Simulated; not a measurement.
# Lu3CeBi2, PBE: a self-consistent calculation at fixed positions

Program: an electronic-structure code (development build), plane waves with its own PAW datasets. The cell is a known structure type with other elements put in, then strained and with its atoms displaced. It was generated, and needn't be a real material.

## Input

Lengths are in Å, energies in eV and positions fractional. Keys for the starting density, mixing and convergence are left out.

```yaml
crystal:
  lattice:
    - [2.703286, 4.473133, -0.030118]
    - [-2.491466, 4.350839, -0.150579]
    - [0.192511, -0.166725, 8.285751]
  atoms:
    - { symbol: Lu, position: [0.30604, 0.353331, 0.628536] }
    - { symbol: Lu, position: [0.692694, 0.644122, 0.358927] }
    - { symbol: Lu, position: [0.996481, 0.98265, 0.488059] }
    - { symbol: Ce, position: [0.995117, 0.000331, 0.990356] }
    - { symbol: Bi, position: [0.35106, 0.331112, 0.252921] }
    - { symbol: Bi, position: [0.665411, 0.656464, 0.7426] }
kpoints:
  mp_grid: { grid: [4, 4, 2], shift: [0.5, 0.0, 0.0] }
magnetization:
  spin_polarized: false
scf:
  occupations: { method: fermi_dirac }
  lower_state_search: "off"
hamiltonian:
  pseudopotentials: { kind: paw }
  xc: pbe
basis:
  ecutwfc: 420
```

## Result

- Free energy: -75567.0928 eV per cell, -12594.5155 eV per atom (its zero depends on the PAW datasets)
- Energy extrapolated to zero smearing: -75566.8230 eV per cell
- Valence electrons: 117
- k-points at the start of the run: 16
- Spin: not polarised

Electrons near each atom are the smooth valence density's integral over a sphere (radii in Å: Lu 1.40, Ce 1.40, Bi 1.40). The spheres may overlap, only waves up to 11 Å⁻¹ are summed, and the values aren't ionic charges.

| Atom | Electrons |
|---|---|
| Lu 1 | 22.96 |
| Lu 2 | 22.97 |
| Lu 3 | 22.99 |
| Ce 4 | 9.22 |
| Bi 5 | 12.97 |
| Bi 6 | 12.96 |

Long-wave Fourier components of the smooth valence density, as its integral over the cell times exp(-iG·r), in electrons:

| h k l | d, Å | Re | Im |
|---|---|---|---|
| 0 0 1 | 8.274 | -45.1 | -2.37 |
| 1 0 0 | 4.568 | 1.61 | 1.27 |
| 1 1 0 | 4.405 | -3.33 | 2.77 |
| 0 1 0 | 4.377 | -8.73 | 1.58 |
| 0 0 2 | 4.137 | 1.01 | 2.88 |
| 1 0 1 | 4.034 | 7.13 | 0.93 |
| 0 1 -1 | 3.971 | -2.72 | -0.43 |
| 1 0 -1 | 3.965 | -14.3 | 0.36 |
| 1 1 -1 | 3.958 | 7.67 | -1.89 |
| 1 1 1 | 3.822 | -5.47 | -3.96 |
| 0 1 1 | 3.774 | 9.32 | -2.23 |
| 0 1 -2 | 3.103 | 59.8 | -3.34 |
| 1 0 2 | 3.098 | 0.86 | 0.92 |
| 1 1 -2 | 3.081 | 2.86 | 0.74 |

This state isn't known to be the ground state.
